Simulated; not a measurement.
# H2N4Ge2, r2SCAN: a self-consistent calculation at fixed positions

Program: an electronic-structure code (development build), plane waves with its own PAW datasets. The cell is a known structure type with other elements put in, at an estimated volume. It was generated, and needn't be a real material.

## Input

Lengths are in Å, energies in eV and positions fractional. Keys for the starting density, mixing and convergence are left out.

```yaml
crystal:
  lattice:
    - [4.985747, 0.0, 0.0]
    - [0.0, 4.322245, 0.0]
    - [0.0, 0.0, 3.099504]
  atoms:
    - { symbol: H, position: [0.52, 0.213, 0.0] }
    - { symbol: H, position: [0.02, 0.787, 0.5] }
    - { symbol: "N", position: [0.636, 0.018, 0.0] }
    - { symbol: "N", position: [0.136, 0.982, 0.5] }
    - { symbol: "N", position: [0.362, 0.478, 0.0] }
    - { symbol: "N", position: [0.862, 0.522, 0.5] }
    - { symbol: Ge, position: [0.0, 0.26438, 0.0] }
    - { symbol: Ge, position: [0.5, 0.73562, 0.5] }
kpoints:
  mp_grid: { grid: [4, 4, 6], shift: [0.5, 0.5, 0.0] }
magnetization:
  spin_polarized: false
scf:
  occupations: { method: gaussian, width: 0.0279 }
  lower_state_search: "off"
hamiltonian:
  pseudopotentials: { kind: paw }
  xc: r2scan
basis:
  ecutwfc: 500
```

## Result

- Free energy: -10172.9571 eV per cell, -1271.6196 eV per atom (its zero depends on the PAW datasets)
- Energy extrapolated to zero smearing: -10172.9565 eV per cell
- Valence electrons: 50
- k-points at the start of the run: 16
- Spin: not polarised

Electrons near each atom are the smooth valence density's integral over a sphere (radii in Å: H 0.66, N 1.02, Ge 1.40). The spheres may overlap, only waves up to 11 Å⁻¹ are summed, and the values aren't ionic charges.

| Atom | Electrons |
|---|---|
| H 1 | 1.04 |
| H 2 | 1.04 |
| N 3 | 5.07 |
| N 4 | 5.07 |
| N 5 | 4.86 |
| N 6 | 4.86 |
| Ge 7 | 13.53 |
| Ge 8 | 13.53 |

Long-wave Fourier components of the smooth valence density, as its integral over the cell times exp(-iG·r), in electrons:

| h k l | d, Å | Re | Im |
|---|---|---|---|
| 0 1 0 | 4.322 | -1.59 | 0.00 |
| 1 1 0 | 3.266 | 0.01 | -17.5 |
| 1 -1 0 | 3.266 | -0.01 | 17.5 |
| 1 0 1 | 2.632 | 8.81 | 0.13 |
| 1 0 -1 | 2.632 | 8.81 | 0.13 |
| 0 1 1 | 2.519 | 0.00 | -19.5 |
| 0 1 -1 | 2.519 | 0.00 | -19.5 |
| 2 0 0 | 2.493 | 16.3 | -0.35 |
| 1 1 1 | 2.248 | -1.75 | 7.54 |
| 1 1 -1 | 2.248 | -1.75 | 7.54 |
| 1 -1 1 | 2.248 | -1.75 | 7.54 |
| 1 -1 -1 | 2.248 | -1.75 | 7.54 |
| 0 2 0 | 2.161 | -6.74 | 0.00 |
| 2 1 0 | 2.159 | -1.12 | -9.38 |

This state isn't known to be the ground state.
